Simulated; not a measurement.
# TlSe2Ni2, a composed functional: a self-consistent calculation at fixed positions

Program: an electronic-structure code (development build), plane waves with its own PAW datasets. The cell is a known structure type with other elements put in, at an estimated volume. It was generated, and needn't be a real material.

## Input

Lengths are in Å, energies in eV and positions fractional. Keys for the starting density, mixing and convergence are left out.

```yaml
crystal:
  lattice:
    - [0.0, 3.819012, 0.0]
    - [3.819012, 0.0, 0.0]
    - [1.909506, 1.909506, -6.698323]
  atoms:
    - { symbol: Tl, position: [0.0, 0.0, 0.0] }
    - { symbol: Se, position: [0.3537, 0.3537, 0.2926] }
    - { symbol: Se, position: [0.6463, 0.6463, 0.7074] }
    - { symbol: Ni, position: [0.75, 0.25, 0.5] }
    - { symbol: Ni, position: [0.25, 0.75, 0.5] }
kpoints:
  mp_grid: { grid: [3, 3, 2], shift: [0, 0, 0] }
magnetization:
  spin_polarized: false
scf:
  occupations: { method: gaussian, width: 0.0807 }
hamiltonian:
  pseudopotentials: { kind: paw }
  xc:
    exchange: pbe
    correlation: pbe
    exx: { coeff: 0.151, omega: 0.311 }
basis:
  ecutwfc: 420
```

## Result

The hybrid ran on the mesh above. Its free energy and density were then corrected to a 5×5×3 mesh, by adding the change that a PBE run showed between the two meshes.

- Free energy: -34064.2825 eV per cell, -6812.8565 eV per atom (its zero depends on the PAW datasets)
- Valence electrons: 81
- k-points at the start of the run: 8
- Spin: not polarised

Electrons near each atom are the smooth valence density's integral over a sphere (radii in Å: Tl 1.40, Se 1.40, Ni 1.38). The spheres may overlap, only waves up to 11 Å⁻¹ are summed, and the values aren't ionic charges.

| Atom | Electrons |
|---|---|
| Tl 1 | 11.18 |
| Se 2 | 15.16 |
| Se 3 | 15.16 |
| Ni 4 | 17.89 |
| Ni 5 | 17.89 |

Long-wave Fourier components of the smooth valence density, as the integral over the cell of the density times exp(-iG·r), in electrons:

| h k l | d, Å | Re | Im |
|---|---|---|---|
| 0 0 1 | 6.698 | -30.4 | 0.00 |
| 0 1 0 | 3.673 | -6.46 | 0.00 |
| 0 1 1 | 3.673 | -6.46 | 0.00 |
| 1 0 0 | 3.673 | -6.46 | 0.00 |
| 1 0 1 | 3.673 | -6.46 | 0.00 |
| 0 0 2 | 3.349 | 16.4 | 0.00 |
| 0 1 2 | 2.902 | 26.3 | 0.00 |
| 0 1 -1 | 2.902 | 26.3 | 0.00 |
| 1 0 2 | 2.902 | 26.3 | 0.00 |
| 1 0 -1 | 2.902 | 26.3 | 0.00 |
| 1 1 1 | 2.700 | 0.48 | 0.00 |
| 1 -1 0 | 2.700 | 0.49 | 0.00 |
| 1 1 0 | 2.505 | 25.3 | 0.00 |
| 1 1 2 | 2.505 | 25.3 | 0.00 |

This state isn't known to be the ground state. Spin polarisation was switched off, and a magnetic state may lie much lower.
